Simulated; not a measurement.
# Ge4As8Sr2, PBE: a self-consistent calculation at fixed positions

Program: an electronic-structure code (development build), plane waves with its own PAW datasets. The cell is a slab in vacuum. It was generated, and needn't be a real material.

## Input

Lengths are in Å, energies in eV and positions fractional. Keys for the starting density, mixing and convergence are left out.

```yaml
crystal:
  lattice:
    - [6.214469, 0.0, 0.0]
    - [-2.986724, 5.221253, 0.0]
    - [0.0, 0.0, 20.57358]
  atoms:
    - { symbol: Ge, position: [0.194655, 0.761895, 0.460105] }
    - { symbol: Ge, position: [0.704323, 0.248661, 0.46232] }
    - { symbol: Ge, position: [0.734301, 0.246338, 0.209294] }
    - { symbol: Ge, position: [0.220144, 0.765169, 0.21196] }
    - { symbol: As, position: [0.463156, 0.001606, 0.30078] }
    - { symbol: As, position: [0.947924, 0.512124, 0.376739] }
    - { symbol: As, position: [0.490889, 0.001545, 0.12438] }
    - { symbol: As, position: [0.999959, 0.506446, 0.043284] }
    - { symbol: As, position: [0.608865, 0.827706, 0.462176] }
    - { symbol: As, position: [0.279951, 0.199118, 0.464469] }
    - { symbol: As, position: [0.791721, 0.670008, 0.209784] }
    - { symbol: As, position: [0.161409, 0.351775, 0.209912] }
    - { symbol: Sr, position: [0.462441, 0.509902, 0.337288] }
    - { symbol: Sr, position: [0.484659, 0.513734, 0.083964] }
kpoints:
  mp_grid: { grid: [4, 4, 1], shift: [0.0, 0.0, 0.0] }
magnetization:
  spin_polarized: false
scf:
  occupations: { method: fermi_dirac }
  lower_state_search: "off"
hamiltonian:
  pseudopotentials: { kind: paw }
  xc: pbe
basis:
  ecutwfc: 420
```

## Result

- Free energy: -63115.2640 eV per cell, -4508.2331 eV per atom (its zero depends on the PAW datasets)
- Energy extrapolated to zero smearing: -63115.0772 eV per cell
- Valence electrons: 196
- k-points at the start of the run: 10
- Spin: not polarised

Electrons near each atom are the smooth valence density's integral over a sphere (radii in Å: Ge 1.40, As 1.40, Sr 1.40). The spheres may overlap, only waves up to 11 Å⁻¹ are summed, and the values aren't ionic charges.

| Atom | Electrons |
|---|---|
| Ge 1 | 13.06 |
| Ge 2 | 13.05 |
| Ge 3 | 13.24 |
| Ge 4 | 13.28 |
| As 5 | 14.12 |
| As 6 | 14.14 |
| As 7 | 14.16 |
| As 8 | 13.65 |
| As 9 | 14.10 |
| As 10 | 13.97 |
| As 11 | 14.09 |
| As 12 | 14.13 |
| Sr 13 | 8.14 |
| Sr 14 | 8.07 |

Long-wave Fourier components of the smooth valence density, as its integral over the cell times exp(-iG·r), in electrons:

| h k l | d, Å | Re | Im |
|---|---|---|---|
| 0 0 1 | 20.574 | -28.7 | -121 |
| 0 0 2 | 10.287 | 2.10 | -0.06 |
| 0 0 3 | 6.858 | -47.8 | -26.5 |
| 1 0 0 | 5.394 | -15.5 | -4.69 |
| 1 -1 0 | 5.286 | -54.5 | -9.15 |
| 0 1 0 | 5.221 | -15.9 | 2.35 |
| 1 0 1 | 5.218 | 8.62 | 13.1 |
| 1 0 -1 | 5.218 | 12.0 | -8.03 |
| 0 0 4 | 5.143 | 31.7 | 46.6 |
| 1 -1 1 | 5.120 | -6.89 | 39.7 |
| 1 -1 -1 | 5.120 | 5.68 | -29.6 |
| 0 1 1 | 5.061 | -12.0 | 11.4 |
| 0 1 -1 | 5.061 | -16.8 | -9.33 |
| 1 0 2 | 4.777 | 1.49 | -1.79 |

This state isn't known to be the ground state.
